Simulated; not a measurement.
# Fe4O8H4, r2SCAN +U: a self-consistent calculation at fixed positions

Program: an electronic-structure code (development build), plane waves with its own PAW datasets. The cell is strained, with displaced atoms. It was generated, and needn't be a real material.

## Input

Lengths are in Å, energies in eV and positions fractional. Keys for the starting density, mixing and convergence are left out.

```yaml
crystal:
  lattice:
    - [9.95599, -0.003984, 0.003975]
    - [-0.001211, 3.02292, -1.0e-05]
    - [0.001839, -1.6e-05, 4.607574]
  atoms:
    - { symbol: Fe, position: [0.852013, 0.272171, 0.068406] }
    - { symbol: Fe, position: [0.649111, 0.769147, 0.570566] }
    - { symbol: Fe, position: [0.349015, 0.239002, 0.448383] }
    - { symbol: Fe, position: [0.146578, 0.740502, 0.950657] }
    - { symbol: O, position: [0.195393, 0.282333, 0.71423] }
    - { symbol: O, position: [0.294658, 0.77924, 0.172346] }
    - { symbol: O, position: [0.701511, 0.243235, 0.796544] }
    - { symbol: O, position: [0.803611, 0.752312, 0.291315] }
    - { symbol: O, position: [0.049123, 0.285433, 0.175956] }
    - { symbol: O, position: [0.449145, 0.787265, 0.707663] }
    - { symbol: O, position: [0.552856, 0.21706, 0.285977] }
    - { symbol: O, position: [0.936806, 0.76981, 0.786967] }
    - { symbol: H, position: [0.092862, 0.284414, 0.40954] }
    - { symbol: H, position: [0.416416, 0.737954, 0.904072] }
    - { symbol: H, position: [0.567687, 0.210687, 0.08377] }
    - { symbol: H, position: [0.916165, 0.748776, 0.574855] }
kpoints:
  mp_grid: { grid: [2, 6, 4], shift: [0.0, 0.5, 0.5] }
magnetization:
  spin_polarized: false
scf:
  occupations: { method: fermi_dirac }
  lower_state_search: "off"
hamiltonian:
  pseudopotentials: { kind: paw }
  xc: r2scan
  hubbard:
    projectors: all-electron-ortho-atomic
    sites: [{ species: Fe, l: d, u_eff: 1.5 }]
basis:
  ecutwfc: 500
```

## Result

- Free energy: -22546.2624 eV per cell, -1409.1414 eV per atom (its zero depends on the PAW datasets)
- Energy extrapolated to zero smearing: -22546.1211 eV per cell
- Valence electrons: 116
- k-points at the start of the run: 24
- Spin: not polarised

Electrons near each atom are the smooth valence density's integral over a sphere (radii in Å: Fe 1.40, O 0.95, H 0.66). The spheres may overlap, only waves up to 11 Å⁻¹ are summed, and the values aren't ionic charges.

| Atom | Electrons |
|---|---|
| Fe 1 | 16.19 |
| Fe 2 | 15.98 |
| Fe 3 | 15.70 |
| Fe 4 | 16.46 |
| O 5 | 5.69 |
| O 6 | 5.68 |
| O 7 | 5.67 |
| O 8 | 5.69 |
| O 9 | 5.74 |
| O 10 | 5.85 |
| O 11 | 5.86 |
| O 12 | 5.81 |
| H 13 | 0.68 |
| H 14 | 1.04 |
| H 15 | 1.12 |
| H 16 | 0.97 |

Eigenvalues of the Hubbard occupation matrices (for one spin):

- Fe 1 3d: 0.26 0.29 0.69 0.93 0.98
- Fe 2 3d: 0.24 0.26 0.77 0.91 0.97
- Fe 3 3d: 0.21 0.24 0.81 0.94 0.98
- Fe 4 3d: 0.27 0.31 0.69 0.90 0.98

Long-wave Fourier components of the smooth valence density, as the integral over the cell of the density times exp(-iG·r), in electrons:

| h k l | d, Å | Re | Im |
|---|---|---|---|
| 1 0 0 | 9.956 | 0.75 | 0.39 |
| 2 0 0 | 4.978 | -15.2 | 0.27 |
| 0 0 1 | 4.608 | 2.59 | 0.79 |
| 1 0 1 | 4.183 | 30.4 | -2.74 |
| 1 0 -1 | 4.180 | 30.8 | 0.49 |
| 2 0 1 | 3.383 | 15.3 | -1.45 |
| 2 0 -1 | 3.380 | -14.7 | -0.99 |
| 3 0 0 | 3.319 | -1.34 | 1.05 |
| 0 1 0 | 3.023 | 1.59 | 0.15 |
| 1 -1 0 | 2.893 | -5.07 | 0.45 |
| 1 1 0 | 2.892 | -5.96 | 0.83 |
| 3 0 1 | 2.694 | -29.6 | 1.42 |
| 3 0 -1 | 2.692 | -31.4 | -2.31 |
| 2 -1 0 | 2.585 | -17.8 | 0.56 |

This state isn't known to be the ground state. Spin polarisation was switched off, and a magnetic state may lie much lower.
